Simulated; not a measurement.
# Hf4Si4Se4, PBE: a self-consistent calculation at fixed positions

Program: an electronic-structure code (development build), plane waves with its own PAW datasets. The cell is strained, with displaced atoms. It was generated, and needn't be a real material.

## Input

Lengths are in Å, energies in eV and positions fractional. Keys for the starting density, mixing and convergence are left out.

```yaml
crystal:
  lattice:
    - [7.243292, 0.030622, -0.087195]
    - [0.015311, 3.643838, 0.001657]
    - [3.521721, 0.019108, 8.262481]
  atoms:
    - { symbol: Hf, position: [0.372581, 0.559799, 0.255793] }
    - { symbol: Hf, position: [0.894943, 0.471484, 0.28662] }
    - { symbol: Hf, position: [0.379381, 0.963253, 0.74444] }
    - { symbol: Hf, position: [0.847574, 0.024078, 0.788605] }
    - { symbol: Si, position: [0.001852, 0.989063, 0.010532] }
    - { symbol: Si, position: [0.448738, 0.017999, 0.015462] }
    - { symbol: Si, position: [0.241461, 0.516271, 0.993618] }
    - { symbol: Si, position: [0.75779, 0.48072, 0.986885] }
    - { symbol: Se, position: [0.159089, 0.509089, 0.663787] }
    - { symbol: Se, position: [0.67333, 0.57662, 0.614738] }
    - { symbol: Se, position: [0.063472, 0.944607, 0.373311] }
    - { symbol: Se, position: [0.56069, 0.006979, 0.37236] }
kpoints:
  mp_grid: { grid: [3, 5, 2], shift: [0.0, 0.0, 0.5] }
magnetization:
  spin_polarized: false
scf:
  occupations: { method: fermi_dirac }
  lower_state_search: "off"
hamiltonian:
  pseudopotentials: { kind: paw }
  xc: pbe
basis:
  ecutwfc: 420
```

## Result

- Free energy: -87312.9631 eV per cell, -7276.0803 eV per atom (its zero depends on the PAW datasets)
- Energy extrapolated to zero smearing: -87312.9175 eV per cell
- Valence electrons: 184
- k-points at the start of the run: 15
- Spin: not polarised

Electrons near each atom are the smooth valence density's integral over a sphere (radii in Å: Hf 1.40, Si 1.40, Se 1.40). The spheres may overlap, only waves up to 11 Å⁻¹ are summed, and the values aren't ionic charges.

| Atom | Electrons |
|---|---|
| Hf 1 | 24.10 |
| Hf 2 | 24.10 |
| Hf 3 | 24.18 |
| Hf 4 | 24.22 |
| Si 5 | 3.57 |
| Si 6 | 3.65 |
| Si 7 | 3.75 |
| Si 8 | 3.68 |
| Se 9 | 15.21 |
| Se 10 | 15.26 |
| Se 11 | 15.46 |
| Se 12 | 15.18 |

Long-wave Fourier components of the smooth valence density, as its integral over the cell times exp(-iG·r), in electrons:

| h k l | d, Å | Re | Im |
|---|---|---|---|
| 0 0 1 | 8.304 | -27.9 | 1.07 |
| 1 0 0 | 6.697 | 0.13 | 0.02 |
| 1 0 1 | 6.580 | -2.05 | -4.79 |
| 1 0 -1 | 4.450 | 4.78 | 1.52 |
| 1 0 2 | 4.348 | -11.4 | 21.4 |
| 0 0 2 | 4.152 | -74.7 | 20.3 |
| 0 1 0 | 3.644 | 1.65 | 15.1 |
| 2 0 1 | 3.621 | -2.86 | -6.32 |
| 2 0 0 | 3.349 | 3.61 | 36.9 |
| 0 1 1 | 3.338 | 7.02 | 30.2 |
| 0 1 -1 | 3.335 | 6.21 | -44.7 |
| 2 0 2 | 3.290 | -16.9 | -37.5 |
| 1 1 0 | 3.211 | 2.66 | -5.66 |
| 1 1 1 | 3.199 | 6.71 | -1.02 |

This state isn't known to be the ground state.
